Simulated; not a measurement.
# Cu4S8Yb4, PBE: a self-consistent calculation at fixed positions

Program: an electronic-structure code (development build), plane waves with its own PAW datasets. The cell is strained, with displaced atoms. It was generated, and needn't be a real material.

## Input

Lengths are in Å, energies in eV and positions fractional. Keys for the starting density, mixing and convergence are left out.

```yaml
crystal:
  lattice:
    - [13.491805, -0.169858, -0.128429]
    - [-0.050482, 3.991757, 0.017057]
    - [-0.060764, 0.027155, 6.302841]
  atoms:
    - { symbol: Cu, position: [0.445714, 0.246109, 0.392942] }
    - { symbol: Cu, position: [0.056789, 0.753499, 0.890319] }
    - { symbol: Cu, position: [0.947233, 0.245374, 0.108224] }
    - { symbol: Cu, position: [0.552334, 0.765871, 0.619688] }
    - { symbol: S, position: [0.290842, 0.258272, 0.226004] }
    - { symbol: S, position: [0.208049, 0.748448, 0.725795] }
    - { symbol: S, position: [0.788451, 0.249496, 0.275364] }
    - { symbol: S, position: [0.708263, 0.734328, 0.765164] }
    - { symbol: Yb, position: [0.136867, 0.256685, 0.505824] }
    - { symbol: Yb, position: [0.365649, 0.742648, 0.994145] }
    - { symbol: Yb, position: [0.636343, 0.249771, 0.008894] }
    - { symbol: Yb, position: [0.863269, 0.74666, 0.503715] }
    - { symbol: S, position: [0.463019, 0.24718, 0.764695] }
    - { symbol: S, position: [0.035075, 0.769654, 0.263211] }
    - { symbol: S, position: [0.962024, 0.244788, 0.743681] }
    - { symbol: S, position: [0.536856, 0.759576, 0.239512] }
kpoints:
  mp_grid: { grid: [2, 5, 3], shift: [0.5, 0.0, 0.5] }
magnetization:
  spin_polarized: false
scf:
  occupations: { method: fermi_dirac }
  lower_state_search: "off"
hamiltonian:
  pseudopotentials: { kind: paw }
  xc: pbe
basis:
  ecutwfc: 420
```

## Result

- Free energy: -88915.9056 eV per cell, -5557.2441 eV per atom (its zero depends on the PAW datasets)
- Energy extrapolated to zero smearing: -88915.5049 eV per cell
- Valence electrons: 220
- k-points at the start of the run: 15
- Spin: not polarised

Electrons near each atom are the smooth valence density's integral over a sphere (radii in Å: Cu 1.40, S 1.32, Yb 1.40). The spheres may overlap, only waves up to 11 Å⁻¹ are summed, and the values aren't ionic charges.

| Atom | Electrons |
|---|---|
| Cu 1 | 18.44 |
| Cu 2 | 18.44 |
| Cu 3 | 18.44 |
| Cu 4 | 18.48 |
| S 5 | 5.40 |
| S 6 | 5.47 |
| S 7 | 5.43 |
| S 8 | 5.41 |
| Yb 9 | 22.04 |
| Yb 10 | 22.03 |
| Yb 11 | 22.03 |
| Yb 12 | 22.03 |
| S 13 | 5.41 |
| S 14 | 5.39 |
| S 15 | 5.41 |
| S 16 | 5.39 |

Long-wave Fourier components of the smooth valence density, as its integral over the cell times exp(-iG·r), in electrons:

| h k l | d, Å | Re | Im |
|---|---|---|---|
| 1 0 0 | 13.487 | -0.51 | -0.36 |
| 2 0 0 | 6.743 | 43.7 | -0.35 |
| 0 0 1 | 6.302 | 0.48 | 2.09 |
| 1 0 -1 | 5.751 | -8.50 | -0.11 |
| 1 0 1 | 5.668 | -5.18 | 0.18 |
| 2 0 -1 | 4.649 | -25.1 | -1.52 |
| 2 0 1 | 4.561 | 27.6 | -0.28 |
| 3 0 0 | 4.496 | -1.22 | -1.53 |
| 0 1 0 | 3.991 | 1.10 | -0.12 |
| 1 -1 0 | 3.853 | -1.00 | 1.42 |
| 1 1 0 | 3.801 | -0.78 | 1.00 |
| 3 0 -1 | 3.693 | 86.0 | 2.99 |
| 3 0 1 | 3.627 | 86.9 | -2.72 |
| 2 -1 0 | 3.473 | 22.6 | -1.49 |

This state isn't known to be the ground state.
